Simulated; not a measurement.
# Al3C, RPBE: a self-consistent calculation at fixed positions

Program: an electronic-structure code (development build), plane waves with its own PAW datasets. The cell is a crystal's, with a point defect. It was generated, and needn't be a real material.

## Input

Lengths are in Å, energies in eV and positions fractional. Keys for the starting density, mixing and convergence are left out.

```yaml
crystal:
  lattice:
    - [3.947789, -0.04907, -0.007233]
    - [-0.04907, 3.847254, -0.050084]
    - [-0.005004, -0.03465, 2.767731]
  atoms:
    - { symbol: Al, position: [0.010851, 0.009878, 0.993836] }
    - { symbol: Al, position: [0.493068, 0.495533, 0.992306] }
    - { symbol: Al, position: [0.009626, 0.499807, 0.634295] }
    - { symbol: C, position: [0.487103, 0.011768, 0.376328] }
kpoints:
  mp_grid: { grid: [5, 5, 6], shift: [0.5, 0.5, 0.0] }
magnetization:
  spin_polarized: false
scf:
  occupations: { method: fermi_dirac }
  lower_state_search: "off"
hamiltonian:
  pseudopotentials: { kind: paw }
  xc: rpbe
basis:
  ecutwfc: 420
```

## Result

- Free energy: -1866.4556 eV per cell, -466.6139 eV per atom (its zero depends on the PAW datasets)
- Energy extrapolated to zero smearing: -1866.4365 eV per cell
- Valence electrons: 13
- k-points at the start of the run: 76
- Spin: not polarised

Electrons near each atom are the smooth valence density's integral over a sphere (radii in Å: Al 1.40, C 1.06). The spheres may overlap, only waves up to 11 Å⁻¹ are summed, and the values aren't ionic charges.

| Atom | Electrons |
|---|---|
| Al 1 | 2.99 |
| Al 2 | 2.95 |
| Al 3 | 3.25 |
| C 4 | 3.60 |

Long-wave Fourier components of the smooth valence density, as its integral over the cell times exp(-iG·r), in electrons:

| h k l | d, Å | Re | Im |
|---|---|---|---|
| 1 0 0 | 3.947 | -1.67 | -0.47 |
| 0 1 0 | 3.845 | 1.69 | -0.32 |
| 1 -1 0 | 2.790 | -1.78 | -0.29 |
| 0 0 1 | 2.767 | -0.92 | -1.06 |
| 1 1 0 | 2.720 | -1.83 | -0.01 |
| 0 1 -1 | 2.274 | -1.09 | 1.22 |
| 1 0 -1 | 2.270 | 1.25 | -1.10 |
| 1 0 1 | 2.261 | 1.07 | 1.21 |
| 0 1 1 | 2.219 | -1.23 | -1.01 |
| 1 -1 1 | 1.980 | 0.22 | 1.00 |
| 2 0 0 | 1.973 | 0.62 | 0.20 |
| 1 1 -1 | 1.960 | 0.34 | -0.85 |
| 1 -1 -1 | 1.949 | 0.43 | -0.74 |
| 0 2 0 | 1.923 | 0.46 | -0.13 |

This state isn't known to be the ground state.
